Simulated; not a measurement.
# KScSe2, a composed functional: a self-consistent calculation at fixed positions

Program: an electronic-structure code (development build), plane waves with its own PAW datasets. The cell is a known structure type with other elements put in, then strained and with its atoms displaced. It was generated, and needn't be a real material.

## Input

Lengths are in Å, energies in eV and positions fractional. Keys for the starting density, mixing and convergence are left out.

```yaml
crystal:
  lattice:
    - [3.876558, -0.00096, 0.000384]
    - [-1.93911, 3.357392, 0.000499]
    - [0.001283, -2.236423, 7.361728]
  atoms:
    - { symbol: K, position: [0.98941, 0.985793, 0.000112] }
    - { symbol: Sc, position: [0.439391, 0.926247, 0.480282] }
    - { symbol: Se, position: [0.273669, 0.512746, 0.730688] }
    - { symbol: Se, position: [0.781615, 0.566071, 0.322116] }
kpoints:
  mp_grid: { grid: [5, 6, 3], shift: [0.5, 0.5, 0.5] }
magnetization:
  spin_polarized: false
scf:
  occupations: { method: fermi_dirac }
  lower_state_search: "off"
hamiltonian:
  pseudopotentials: { kind: paw }
  xc: { exchange: r2scan, correlation: pbesol }
basis:
  ecutwfc: 500
```

## Result

- Free energy: -14664.8546 eV per cell, -3666.2136 eV per atom (its zero depends on the PAW datasets)
- Energy extrapolated to zero smearing: -14664.8546 eV per cell
- Valence electrons: 52
- k-points at the start of the run: 45
- Spin: not polarised

Electrons near each atom are the smooth valence density's integral over a sphere (radii in Å: K 1.40, Sc 1.40, Se 1.40). The spheres may overlap, only waves up to 11 Å⁻¹ are summed, and the values aren't ionic charges.

| Atom | Electrons |
|---|---|
| K 1 | 7.91 |
| Sc 2 | 9.61 |
| Se 3 | 15.18 |
| Se 4 | 15.41 |

Long-wave Fourier components of the smooth valence density, as its integral over the cell times exp(-iG·r), in electrons:

| h k l | d, Å | Re | Im |
|---|---|---|---|
| 0 0 1 | 7.362 | -10.1 | 0.32 |
| 0 0 2 | 3.681 | -6.71 | 8.51 |
| 1 -1 0 | 3.320 | 2.09 | 0.67 |
| 0 1 -1 | 3.319 | 1.90 | -2.03 |
| 1 0 0 | 3.318 | -0.17 | -2.25 |
| 1 -1 1 | 3.213 | -10.6 | 2.22 |
| 0 1 0 | 3.212 | -10.7 | 9.02 |
| 1 0 -1 | 3.211 | -10.4 | 2.25 |
| 1 -1 -1 | 2.869 | 29.6 | 3.30 |
| 1 0 1 | 2.869 | 29.2 | -3.57 |
| 0 1 -2 | 2.868 | 30.2 | 3.41 |
| 0 1 1 | 2.673 | 7.93 | -6.36 |
| 1 -1 2 | 2.673 | 7.13 | -3.19 |
| 1 0 -2 | 2.672 | 9.32 | 1.17 |

This state isn't known to be the ground state.
